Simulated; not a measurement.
# O4Bi2K2, PBE: a self-consistent calculation at fixed positions

Program: an electronic-structure code (development build), plane waves with its own PAW datasets. The cell is strained, with displaced atoms. It was generated, and needn't be a real material.

## Input

Lengths are in Å, energies in eV and positions fractional. Keys for the starting density, mixing and convergence are left out.

```yaml
crystal:
  lattice:
    - [3.99424, 4.114389, 0.118137]
    - [3.925431, -4.046206, 0.041728]
    - [3.357704, -0.017616, -4.742703]
  atoms:
    - { symbol: O, position: [0.511398, 0.913907, 0.710148] }
    - { symbol: O, position: [0.117964, 0.460018, 0.750564] }
    - { symbol: O, position: [0.459713, 0.094614, 0.288925] }
    - { symbol: O, position: [0.898578, 0.535831, 0.231137] }
    - { symbol: Bi, position: [0.152567, 0.885331, 0.725909] }
    - { symbol: Bi, position: [0.841945, 0.137739, 0.270812] }
    - { symbol: K, position: [0.627652, 0.393169, 0.726208] }
    - { symbol: K, position: [0.408507, 0.619309, 0.239365] }
kpoints:
  mp_grid: { grid: [4, 4, 4], shift: [0.0, 0.0, 0.0] }
magnetization:
  spin_polarized: false
scf:
  occupations: { method: cold, width: 0.0212 }
  lower_state_search: "off"
hamiltonian:
  pseudopotentials: { kind: paw }
  xc: pbe
basis:
  ecutwfc: 420
```

## Result

- Free energy: -30137.6834 eV per cell, -3767.2104 eV per atom (its zero depends on the PAW datasets)
- Energy extrapolated to zero smearing: -30137.6834 eV per cell
- Valence electrons: 72
- k-points at the start of the run: 36
- Spin: not polarised

Electrons near each atom are the smooth valence density's integral over a sphere (radii in Å: O 0.95, Bi 1.40, K 1.40). The spheres may overlap, only waves up to 11 Å⁻¹ are summed, and the values aren't ionic charges.

| Atom | Electrons |
|---|---|
| O 1 | 5.67 |
| O 2 | 5.50 |
| O 3 | 5.63 |
| O 4 | 5.57 |
| Bi 5 | 12.81 |
| Bi 6 | 12.76 |
| K 7 | 7.91 |
| K 8 | 7.90 |

Long-wave Fourier components of the smooth valence density, as the integral over the cell of the density times exp(-iG·r), in electrons:

| h k l | d, Å | Re | Im |
|---|---|---|---|
| 1 0 0 | 5.173 | -0.30 | -0.01 |
| 0 1 0 | 5.049 | 3.75 | -1.14 |
| 0 0 1 | 4.809 | -5.70 | -0.05 |
| 0 1 1 | 4.668 | -14.3 | 2.03 |
| 1 0 1 | 4.665 | 16.4 | 0.64 |
| 1 -1 0 | 4.079 | -15.8 | -0.99 |
| 1 1 1 | 3.919 | 1.18 | 0.32 |
| 1 1 0 | 3.277 | 10.0 | -2.78 |
| 1 -1 -1 | 3.140 | -11.0 | 0.68 |
| 1 -1 1 | 3.083 | 14.2 | 1.48 |
| 1 0 -1 | 2.945 | -9.05 | -0.70 |
| 0 1 -1 | 2.898 | 3.32 | 0.16 |
| 2 0 1 | 2.847 | 33.1 | -0.67 |
| 1 1 2 | 2.845 | -11.7 | 0.84 |

This state isn't known to be the ground state.
